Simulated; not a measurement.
# Y2Pt4, PBE: a self-consistent calculation at fixed positions

Program: an electronic-structure code (development build), plane waves with its own PAW datasets. The cell is a known structure type with other elements put in, then strained and with its atoms displaced. It was generated, and needn't be a real material.

## Input

Lengths are in Å, energies in eV and positions fractional. Keys for the starting density, mixing and convergence are left out.

```yaml
crystal:
  lattice:
    - [-0.014728, 3.740378, 3.760561]
    - [3.722283, -0.02291, 3.768743]
    - [3.648992, 3.675269, 0.050381]
  atoms:
    - { symbol: "Y", position: [0.999406, 0.994718, 0.008824] }
    - { symbol: "Y", position: [0.243565, 0.262275, 0.256049] }
    - { symbol: Pt, position: [0.636779, 0.574496, 0.608786] }
    - { symbol: Pt, position: [0.10729, 0.625783, 0.625059] }
    - { symbol: Pt, position: [0.641607, 0.602213, 0.137204] }
    - { symbol: Pt, position: [0.648735, 0.128825, 0.596654] }
kpoints:
  mp_grid: { grid: [4, 4, 4], shift: [0.0, 0.0, 0.5] }
magnetization:
  spin_polarized: false
scf:
  occupations: { method: fermi_dirac }
  lower_state_search: "off"
hamiltonian:
  pseudopotentials: { kind: paw }
  xc: pbe
basis:
  ecutwfc: 420
```

## Result

- Free energy: -57793.6217 eV per cell, -9632.2703 eV per atom (its zero depends on the PAW datasets)
- Energy extrapolated to zero smearing: -57793.5670 eV per cell
- Valence electrons: 94
- k-points at the start of the run: 32
- Spin: not polarised

Electrons near each atom are the smooth valence density's integral over a sphere (radii in Å: Y 1.40, Pt 1.40). The spheres may overlap, only waves up to 11 Å⁻¹ are summed, and the values aren't ionic charges.

| Atom | Electrons |
|---|---|
| Y 1 | 9.03 |
| Y 2 | 9.06 |
| Pt 3 | 17.52 |
| Pt 4 | 17.34 |
| Pt 5 | 17.49 |
| Pt 6 | 17.47 |

Long-wave Fourier components of the smooth valence density, as its integral over the cell times exp(-iG·r), in electrons:

| h k l | d, Å | Re | Im |
|---|---|---|---|
| 0 1 0 | 4.332 | -17.1 | 7.39 |
| 1 0 0 | 4.319 | -7.59 | 16.6 |
| 1 1 1 | 4.296 | -14.9 | -10.4 |
| 0 0 1 | 4.219 | -15.9 | 8.23 |
| 1 1 0 | 3.739 | 4.46 | 0.61 |
| 1 0 1 | 3.718 | 1.59 | -0.63 |
| 0 1 1 | 3.692 | 2.35 | 1.53 |
| 2 1 1 | 2.652 | 9.24 | -7.55 |
| 1 -1 0 | 2.652 | 7.94 | -5.46 |
| 1 2 1 | 2.648 | 10.7 | -4.38 |
| 0 1 -1 | 2.621 | 8.91 | 2.03 |
| 1 0 -1 | 2.606 | 8.03 | -4.80 |
| 1 1 2 | 2.589 | 9.28 | -1.10 |
| 2 2 1 | 2.263 | 16.3 | -10.1 |

This state isn't known to be the ground state.
